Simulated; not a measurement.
# NAl3, r2SCAN: a self-consistent calculation at fixed positions

Program: an electronic-structure code (development build), plane waves with its own PAW datasets. The cell is a known structure type with other elements put in, at an estimated volume. It was generated, and needn't be a real material.

## Input

Lengths are in Å, energies in eV and positions fractional. Keys for the starting density, mixing and convergence are left out.

```yaml
crystal:
  lattice:
    - [1.964663, 3.402894, 0.0]
    - [-1.964663, 3.402894, 0.0]
    - [0.0, 0.0, 4.131212]
  atoms:
    - { symbol: "N", position: [0.0, 0.0, 0.0] }
    - { symbol: Al, position: [0.0, 0.0, 0.5] }
    - { symbol: Al, position: [0.33333, 0.33334, 0.0] }
    - { symbol: Al, position: [0.66667, 0.66666, 0.0] }
kpoints:
  mp_grid: { grid: [5, 5, 4], shift: [0.0, 0.0, 0.0] }
magnetization:
  spin_polarized: false
scf:
  occupations: { method: methfessel_paxton, width: 0.1578 }
  lower_state_search: "off"
hamiltonian:
  pseudopotentials: { kind: paw }
  xc: r2scan
basis:
  ecutwfc: 500
```

## Result

- Free energy: -2001.5027 eV per cell, -500.3757 eV per atom (its zero depends on the PAW datasets)
- Energy extrapolated to zero smearing: -2001.5009 eV per cell
- Valence electrons: 14
- k-points at the start of the run: 15
- Spin: not polarised

Electrons near each atom are the smooth valence density's integral over a sphere (radii in Å: N 1.02, Al 1.40). The spheres may overlap, only waves up to 11 Å⁻¹ are summed, and the values aren't ionic charges.

| Atom | Electrons |
|---|---|
| N 1 | 4.89 |
| Al 2 | 2.05 |
| Al 3 | 2.65 |
| Al 4 | 2.65 |

Long-wave Fourier components of the smooth valence density, as its integral over the cell times exp(-iG·r), in electrons:

| h k l | d, Å | Re | Im |
|---|---|---|---|
| 0 0 1 | 4.131 | 5.36 | 0.00 |
| 1 1 0 | 3.403 | 3.50 | 0.00 |
| 0 1 0 | 3.403 | 3.50 | 0.00 |
| 1 0 0 | 3.403 | 3.50 | 0.00 |
| 0 1 1 | 2.627 | 2.66 | 0.00 |
| 0 1 -1 | 2.627 | 2.66 | 0.00 |
| 1 0 1 | 2.627 | 2.66 | 0.00 |
| 1 0 -1 | 2.627 | 2.66 | 0.00 |
| 1 1 1 | 2.627 | 2.66 | 0.00 |
| 1 1 -1 | 2.627 | 2.66 | 0.00 |
| 0 0 2 | 2.066 | 2.01 | 0.00 |
| 1 2 0 | 1.965 | 1.58 | 0.00 |
| 2 1 0 | 1.965 | 1.58 | 0.00 |
| 1 -1 0 | 1.965 | 1.58 | 0.00 |

This state isn't known to be the ground state.
